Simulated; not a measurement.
# BaTiP2O8, PBE: a self-consistent calculation at fixed positions

Program: an electronic-structure code (development build), plane waves with its own PAW datasets. The cell is a known structure type with other elements put in, then strained and with its atoms displaced. It was generated, and needn't be a real material.

## Input

Lengths are in Å, energies in eV and positions fractional. Keys for the starting density, mixing and convergence are left out.

```yaml
crystal:
  lattice:
    - [4.266035, 2.583448, -0.09473]
    - [4.322985, -2.672083, 0.053]
    - [0.720598, 0.211076, -8.002695]
  atoms:
    - { symbol: Ba, position: [0.998545, 0.011025, 0.013661] }
    - { symbol: Ti, position: [0.005986, 0.994839, 0.49618], spin: 1.0 }
    - { symbol: P, position: [0.635147, 0.622689, 0.708] }
    - { symbol: P, position: [0.379367, 0.35781, 0.281624] }
    - { symbol: O, position: [0.249118, 0.768548, 0.691578] }
    - { symbol: O, position: [0.215687, 0.71908, 0.311074] }
    - { symbol: O, position: [0.708932, 0.245752, 0.301112] }
    - { symbol: O, position: [0.75998, 0.297863, 0.687515] }
    - { symbol: O, position: [0.774965, 0.739788, 0.556984] }
    - { symbol: O, position: [0.232197, 0.234334, 0.441105] }
    - { symbol: O, position: [0.68899, 0.676032, 0.889138] }
    - { symbol: O, position: [0.333242, 0.321389, 0.118779] }
kpoints:
  mp_grid: { grid: [4, 4, 3], shift: [0.0, 0.5, 0.0] }
magnetization:
  spin_polarized: true
scf:
  occupations: { method: gaussian, width: 0.2148 }
hamiltonian:
  pseudopotentials: { kind: paw }
  xc: pbe
basis:
  ecutwfc: 420
```

## Result

- Free energy: -14510.8284 eV per cell, -1209.2357 eV per atom (its zero depends on the PAW datasets)
- Energy extrapolated to zero smearing: -14510.8284 eV per cell
- Valence electrons: 80
- k-points at the start of the run: 24
- Spin: collinear, with every site's spin moment under 0.01 μB

Electrons near each atom are the smooth valence density's integral over a sphere (radii in Å: Ba 1.40, Ti 1.40, P 1.39, O 0.95). The spheres may overlap, only waves up to 11 Å⁻¹ are summed, and the values aren't ionic charges.

| Atom | Electrons |
|---|---|
| Ba 1 | 7.31 |
| Ti 2 | 11.10 |
| P 3 | 8.95 |
| P 4 | 9.84 |
| O 5 | 5.70 |
| O 6 | 5.82 |
| O 7 | 5.94 |
| O 8 | 5.95 |
| O 9 | 5.84 |
| O 10 | 5.77 |
| O 11 | 5.80 |
| O 12 | 6.04 |

Long-wave Fourier components of the smooth valence density, as its integral over the cell times exp(-iG·r), in electrons:

| h k l | d, Å | Re | Im |
|---|---|---|---|
| 0 0 1 | 7.990 | -15.0 | -1.36 |
| 0 1 0 | 4.526 | 4.60 | -0.25 |
| 1 0 0 | 4.421 | 7.69 | 0.15 |
| 1 1 0 | 4.274 | 17.1 | 0.53 |
| 1 0 1 | 4.037 | -20.6 | 1.52 |
| 0 0 2 | 3.995 | 2.85 | -1.16 |
| 0 1 1 | 3.943 | -19.2 | -2.00 |
| 0 1 -1 | 3.933 | 8.18 | 0.32 |
| 1 1 1 | 3.928 | 9.38 | -0.33 |
| 1 0 -1 | 3.720 | 5.09 | 0.09 |
| 1 1 -1 | 3.627 | -19.6 | 0.90 |
| 1 0 2 | 3.117 | 12.7 | 0.09 |
| 1 1 2 | 3.068 | -6.31 | -3.14 |
| 0 1 2 | 2.999 | 11.2 | 1.37 |

This state isn't known to be the ground state.
